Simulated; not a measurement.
# Pb5Nd, r2SCAN: a self-consistent calculation at fixed positions

Program: an electronic-structure code (development build), plane waves with its own PAW datasets. The cell is a known structure type with other elements put in, at an estimated volume. It was generated, and needn't be a real material.

## Input

Lengths are in Å, energies in eV and positions fractional. Keys for the starting density, mixing and convergence are left out.

```yaml
crystal:
  lattice:
    - [6.640949, 0.0, 0.0]
    - [-3.320474, 5.751231, 0.0]
    - [0.0, 0.0, 5.403567]
  atoms:
    - { symbol: Pb, position: [0.5, 0.0, 0.5] }
    - { symbol: Pb, position: [0.5, 0.5, 0.5] }
    - { symbol: Pb, position: [0.0, 0.5, 0.5] }
    - { symbol: Pb, position: [0.3333, 0.6667, 0.0] }
    - { symbol: Pb, position: [0.6666, 0.3333, 0.0] }
    - { symbol: Nd, position: [0.0, 0.0, 0.0] }
kpoints:
  mp_grid: { grid: [3, 3, 4], shift: [0.0, 0.0, 0.0] }
magnetization:
  spin_polarized: false
scf:
  occupations: { method: fermi_dirac }
  lower_state_search: "off"
hamiltonian:
  pseudopotentials: { kind: paw }
  xc: r2scan
basis:
  ecutwfc: 500
```

## Result

- Free energy: -66947.2361 eV per cell, -11157.8727 eV per atom (its zero depends on the PAW datasets)
- Energy extrapolated to zero smearing: -66947.0134 eV per cell
- Valence electrons: 84
- k-points at the start of the run: 12
- Spin: not polarised

Electrons near each atom are the smooth valence density's integral over a sphere (radii in Å: Pb 1.40, Nd 1.40). The spheres may overlap, only waves up to 11 Å⁻¹ are summed, and the values aren't ionic charges.

| Atom | Electrons |
|---|---|
| Pb 1 | 12.02 |
| Pb 2 | 12.01 |
| Pb 3 | 12.01 |
| Pb 4 | 12.02 |
| Pb 5 | 12.02 |
| Nd 6 | 11.40 |

Long-wave Fourier components of the smooth valence density, as its integral over the cell times exp(-iG·r), in electrons:

| h k l | d, Å | Re | Im |
|---|---|---|---|
| 0 1 0 | 5.751 | -12.2 | 0.00 |
| 1 0 0 | 5.751 | -12.3 | 0.00 |
| 1 -1 0 | 5.751 | -12.3 | 0.00 |
| 0 0 1 | 5.404 | -0.71 | 0.00 |
| 0 1 1 | 3.938 | 8.55 | 0.00 |
| 0 1 -1 | 3.938 | 8.55 | 0.00 |
| 1 0 1 | 3.938 | 8.54 | 0.00 |
| 1 0 -1 | 3.938 | 8.54 | 0.00 |
| 1 -1 1 | 3.938 | 8.54 | 0.00 |
| 1 -1 -1 | 3.938 | 8.54 | 0.00 |
| 1 1 0 | 3.321 | 15.4 | 0.01 |
| 1 -2 0 | 3.321 | 15.4 | 0.01 |
| 2 -1 0 | 3.321 | 15.4 | 0.01 |
| 0 2 0 | 2.876 | 20.5 | 0.00 |

A later search on this cell and these settings reached a state 1.1 meV per atom lower, so the state above isn't the ground state.
